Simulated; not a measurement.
# Mn2Sr2Pb4, r2SCAN: a self-consistent calculation at fixed positions

Program: an electronic-structure code (development build), plane waves with its own PAW datasets. The cell is a known structure type with other elements put in, at an estimated volume. It was generated, and needn't be a real material.

## Input

Lengths are in Å, energies in eV and positions fractional. Keys for the starting density, mixing and convergence are left out.

```yaml
crystal:
  lattice:
    - [0.0, 4.502783, 0.0]
    - [4.502783, 0.0, 0.0]
    - [2.251391, 2.251391, -11.370018]
  atoms:
    - { symbol: Mn, position: [0.75, 0.25, 0.5] }
    - { symbol: Mn, position: [0.25, 0.75, 0.5] }
    - { symbol: Sr, position: [0.1143, 0.1143, 0.7714] }
    - { symbol: Sr, position: [0.8857, 0.8857, 0.2286] }
    - { symbol: Pb, position: [0.3265, 0.3265, 0.347] }
    - { symbol: Pb, position: [0.6735, 0.6735, 0.653] }
    - { symbol: Pb, position: [0.5, 0.0, 0.0] }
    - { symbol: Pb, position: [0.0, 0.5, 0.0] }
kpoints:
  mp_grid: { grid: [4, 4, 2], shift: [0.5, 0.5, 0.5] }
magnetization:
  spin_polarized: false
scf:
  occupations: { method: fermi_dirac }
  lower_state_search: "off"
hamiltonian:
  pseudopotentials: { kind: paw }
  xc: r2scan
basis:
  ecutwfc: 500
```

## Result

- Free energy: -62598.4661 eV per cell, -7824.8083 eV per atom (its zero depends on the PAW datasets)
- Energy extrapolated to zero smearing: -62598.2247 eV per cell
- Valence electrons: 106
- k-points at the start of the run: 10
- Spin: not polarised

Electrons near each atom are the smooth valence density's integral over a sphere (radii in Å: Mn 1.40, Sr 1.40, Pb 1.40). The spheres may overlap, only waves up to 11 Å⁻¹ are summed, and the values aren't ionic charges.

| Atom | Electrons |
|---|---|
| Mn 1 | 14.07 |
| Mn 2 | 14.07 |
| Sr 3 | 8.02 |
| Sr 4 | 8.02 |
| Pb 5 | 12.17 |
| Pb 6 | 12.17 |
| Pb 7 | 12.10 |
| Pb 8 | 12.10 |

Long-wave Fourier components of the smooth valence density, as its integral over the cell times exp(-iG·r), in electrons:

| h k l | d, Å | Re | Im |
|---|---|---|---|
| 0 0 1 | 11.370 | -15.3 | 0.00 |
| 0 0 2 | 5.685 | 27.1 | 0.00 |
| 0 1 1 | 4.417 | 0.39 | 0.00 |
| 1 0 1 | 4.417 | 0.39 | 0.00 |
| 0 1 0 | 4.417 | 0.39 | 0.00 |
| 1 0 0 | 4.417 | 0.39 | 0.00 |
| 0 1 2 | 3.871 | 12.2 | 0.00 |
| 0 1 -1 | 3.871 | 12.2 | 0.00 |
| 1 0 -1 | 3.871 | 12.2 | 0.00 |
| 1 0 2 | 3.871 | 12.2 | 0.00 |
| 0 0 3 | 3.790 | 8.21 | 0.00 |
| 1 0 -2 | 3.200 | -19.6 | 0.00 |
| 0 1 3 | 3.200 | -19.6 | 0.00 |
| 0 1 -2 | 3.200 | -19.6 | 0.00 |

This state isn't known to be the ground state.
